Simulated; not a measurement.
# SZn, r2SCAN: a self-consistent calculation at fixed positions

Program: an electronic-structure code (development build), plane waves with its own PAW datasets. The cell is a known structure type with other elements put in, at an estimated volume. It was generated, and needn't be a real material.

## Input

Lengths are in Å, energies in eV and positions fractional. Keys for the starting density, mixing and convergence are left out.

```yaml
crystal:
  lattice:
    - [0.0, 2.450325, 2.450325]
    - [2.450325, 0.0, 2.450325]
    - [2.450325, 2.450325, 0.0]
  atoms:
    - { symbol: S, position: [0.5, 0.5, 0.5] }
    - { symbol: Zn, position: [0.0, 0.0, 0.0] }
kpoints:
  mp_grid: { grid: [6, 6, 6], shift: [0.0, 0.0, 0.0] }
magnetization:
  spin_polarized: false
scf:
  occupations: { method: fermi_dirac }
  lower_state_search: "off"
hamiltonian:
  pseudopotentials: { kind: paw }
  xc: r2scan
basis:
  ecutwfc: 500
```

## Result

- Free energy: -4232.7198 eV per cell, -2116.3599 eV per atom (its zero depends on the PAW datasets)
- Energy extrapolated to zero smearing: -4232.7153 eV per cell
- Valence electrons: 18
- k-points at the start of the run: 16
- Spin: not polarised

Electrons near each atom are the smooth valence density's integral over a sphere (radii in Å: S 1.32, Zn 1.40). The spheres may overlap, only waves up to 11 Å⁻¹ are summed, and the values aren't ionic charges.

| Atom | Electrons |
|---|---|
| S 1 | 5.63 |
| Zn 2 | 11.35 |

Long-wave Fourier components of the smooth valence density, as its integral over the cell times exp(-iG·r), in electrons:

| h k l | d, Å | Re | Im |
|---|---|---|---|
| 1 1 1 | 2.829 | 5.73 | 0.00 |
| 0 0 1 | 2.829 | 5.73 | 0.00 |
| 0 1 0 | 2.829 | 5.73 | 0.00 |
| 1 0 0 | 2.829 | 5.73 | 0.00 |
| 0 1 1 | 2.450 | 9.17 | 0.00 |
| 1 0 1 | 2.450 | 9.17 | 0.00 |
| 1 1 0 | 2.450 | 9.17 | 0.00 |
| 0 1 -1 | 1.733 | 5.97 | 0.00 |
| 1 0 -1 | 1.733 | 5.97 | 0.00 |
| 1 1 2 | 1.733 | 5.97 | 0.00 |
| 1 2 1 | 1.733 | 5.97 | 0.00 |
| 1 -1 0 | 1.733 | 5.97 | 0.00 |
| 2 1 1 | 1.733 | 5.97 | 0.00 |
| 0 2 1 | 1.478 | 4.92 | 0.00 |

This state isn't known to be the ground state.
